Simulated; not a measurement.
# Nb4Ir4Ge4, PBE: a self-consistent calculation at fixed positions

Program: an electronic-structure code (development build), plane waves with its own PAW datasets. The cell is disordered. It was generated, and needn't be a real material.

## Input

Lengths are in Å, energies in eV and positions fractional. Keys for the starting density, mixing and convergence are left out.

```yaml
crystal:
  lattice:
    - [4.219932, -0.479013, -0.701063]
    - [0.278232, 6.424199, 0.591016]
    - [1.527697, 0.247665, 6.739011]
  atoms:
    - { symbol: Nb, position: [0.948256, 0.325767, 0.609437] }
    - { symbol: Nb, position: [0.365451, 0.026391, 0.641641] }
    - { symbol: Nb, position: [0.655942, 0.74337, 0.887615] }
    - { symbol: Nb, position: [0.447737, 0.330122, 0.888767] }
    - { symbol: Ir, position: [0.910322, 0.101023, 0.956854] }
    - { symbol: Ir, position: [0.756612, 0.155577, 0.311504] }
    - { symbol: Ir, position: [0.581558, 0.620856, 0.544428] }
    - { symbol: Ir, position: [0.114232, 0.766763, 0.418497] }
    - { symbol: Ge, position: [0.313452, 0.029859, 0.16072] }
    - { symbol: Ge, position: [0.68368, 0.810557, 0.227324] }
    - { symbol: Ge, position: [0.148621, 0.633092, 0.7637] }
    - { symbol: Ge, position: [0.142018, 0.690005, 0.088658] }
kpoints:
  mp_grid: { grid: [4, 3, 3], shift: [0.5, 0.0, 0.0] }
magnetization:
  spin_polarized: false
scf:
  occupations: { method: fermi_dirac }
  lower_state_search: "off"
hamiltonian:
  pseudopotentials: { kind: paw }
  xc: pbe
basis:
  ecutwfc: 420
```

## Result

- Free energy: -83121.5274 eV per cell, -6926.7939 eV per atom (its zero depends on the PAW datasets)
- Energy extrapolated to zero smearing: -83121.3895 eV per cell
- Valence electrons: 176
- k-points at the start of the run: 18
- Spin: not polarised

Electrons near each atom are the smooth valence density's integral over a sphere (radii in Å: Nb 1.40, Ir 1.40, Ge 1.40). The spheres may overlap, only waves up to 11 Å⁻¹ are summed, and the values aren't ionic charges.

| Atom | Electrons |
|---|---|
| Nb 1 | 11.65 |
| Nb 2 | 11.50 |
| Nb 3 | 12.10 |
| Nb 4 | 11.76 |
| Ir 5 | 16.50 |
| Ir 6 | 16.22 |
| Ir 7 | 16.57 |
| Ir 8 | 16.72 |
| Ge 9 | 14.08 |
| Ge 10 | 14.25 |
| Ge 11 | 14.20 |
| Ge 12 | 13.69 |

Long-wave Fourier components of the smooth valence density, as the integral over the cell of the density times exp(-iG·r), in electrons:

| h k l | d, Å | Re | Im |
|---|---|---|---|
| 0 0 1 | 6.837 | 3.08 | -0.25 |
| 0 1 0 | 6.372 | 15.1 | 24.1 |
| 0 1 1 | 5.024 | 19.9 | -31.6 |
| 0 1 -1 | 4.367 | 3.90 | 20.3 |
| 1 0 0 | 4.280 | 3.45 | 0.36 |
| 1 0 1 | 3.740 | 12.8 | -5.56 |
| 1 -1 0 | 3.714 | -13.3 | 3.82 |
| 1 0 -1 | 3.525 | -6.58 | -2.43 |
| 0 0 2 | 3.418 | -0.95 | -2.28 |
| 1 1 0 | 3.411 | 11.1 | 2.69 |
| 1 -1 -1 | 3.297 | 12.4 | -1.25 |
| 1 -1 1 | 3.231 | 5.38 | 10.7 |
| 1 1 1 | 3.221 | 3.26 | 12.3 |
| 0 1 2 | 3.204 | -4.57 | -1.31 |

This state isn't known to be the ground state.
